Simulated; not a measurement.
# BaSnAg2S3, r2SCAN: a self-consistent calculation at fixed positions

Program: an electronic-structure code (development build), plane waves with its own PAW datasets. The cell is a crystal's, with a point defect. It was generated, and needn't be a real material.

## Input

Lengths are in Å, energies in eV and positions fractional. Keys for the starting density, mixing and convergence are left out.

```yaml
crystal:
  lattice:
    - [-3.615015, 4.103367, 3.483683]
    - [3.612278, -4.095615, 3.471657]
    - [3.625017, 4.104397, -3.474502]
  atoms:
    - { symbol: Ba, position: [0.002817, 0.007505, 0.98005] }
    - { symbol: Sn, position: [0.521435, 0.012978, 0.526418] }
    - { symbol: Ag, position: [0.212037, 0.51977, 0.69722] }
    - { symbol: Ag, position: [0.775503, 0.492341, 0.275863] }
    - { symbol: S, position: [0.523921, 0.391115, 0.538784] }
    - { symbol: S, position: [0.861963, 0.990484, 0.456928] }
    - { symbol: S, position: [0.126658, 0.581356, 0.14012] }
kpoints:
  mp_grid: { grid: [4, 4, 4], shift: [0.5, 0.5, 0.5] }
magnetization:
  spin_polarized: false
scf:
  occupations: { method: fermi_dirac, width: 0.0267 }
  lower_state_search: "off"
hamiltonian:
  pseudopotentials: { kind: paw }
  xc: r2scan
total_charge: 1
basis:
  ecutwfc: 500
```

## Result

- Free energy: -29939.6764 eV per cell, -4277.0966 eV per atom (its zero depends on the PAW datasets)
- Energy extrapolated to zero smearing: -29939.6720 eV per cell
- Valence electrons: 79
- k-points at the start of the run: 32
- Spin: not polarised

Electrons near each atom are the smooth valence density's integral over a sphere (radii in Å: Ba 1.40, Sn 1.40, Ag 1.40, S 1.32). The spheres may overlap, only waves up to 11 Å⁻¹ are summed, and the values aren't ionic charges.

| Atom | Electrons |
|---|---|
| Ba 1 | 7.26 |
| Sn 2 | 12.15 |
| Ag 3 | 17.77 |
| Ag 4 | 17.87 |
| S 5 | 5.25 |
| S 6 | 5.27 |
| S 7 | 5.20 |

Long-wave Fourier components of the smooth valence density, as its integral over the cell times exp(-iG·r), in electrons:

| h k l | d, Å | Re | Im |
|---|---|---|---|
| 0 0 1 | 5.435 | -18.8 | -1.78 |
| 1 -1 0 | 5.422 | -12.0 | 1.37 |
| 1 0 0 | 5.312 | 3.68 | 2.61 |
| 0 1 -1 | 5.301 | -0.28 | -0.37 |
| 1 0 -1 | 5.017 | -9.59 | -0.82 |
| 0 1 0 | 5.013 | -17.9 | -0.35 |
| 1 -1 1 | 4.104 | -15.8 | -1.96 |
| 1 -1 -1 | 3.619 | 33.4 | -1.35 |
| 1 1 -1 | 3.478 | 32.7 | -6.47 |
| 1 0 1 | 3.181 | 36.4 | -5.81 |
| 0 1 -2 | 3.177 | 33.8 | -10.1 |
| 2 -1 0 | 3.176 | 32.1 | 9.01 |
| 1 -2 1 | 3.170 | 33.1 | -3.27 |
| 0 1 1 | 2.992 | -1.06 | 5.35 |

This state isn't known to be the ground state.
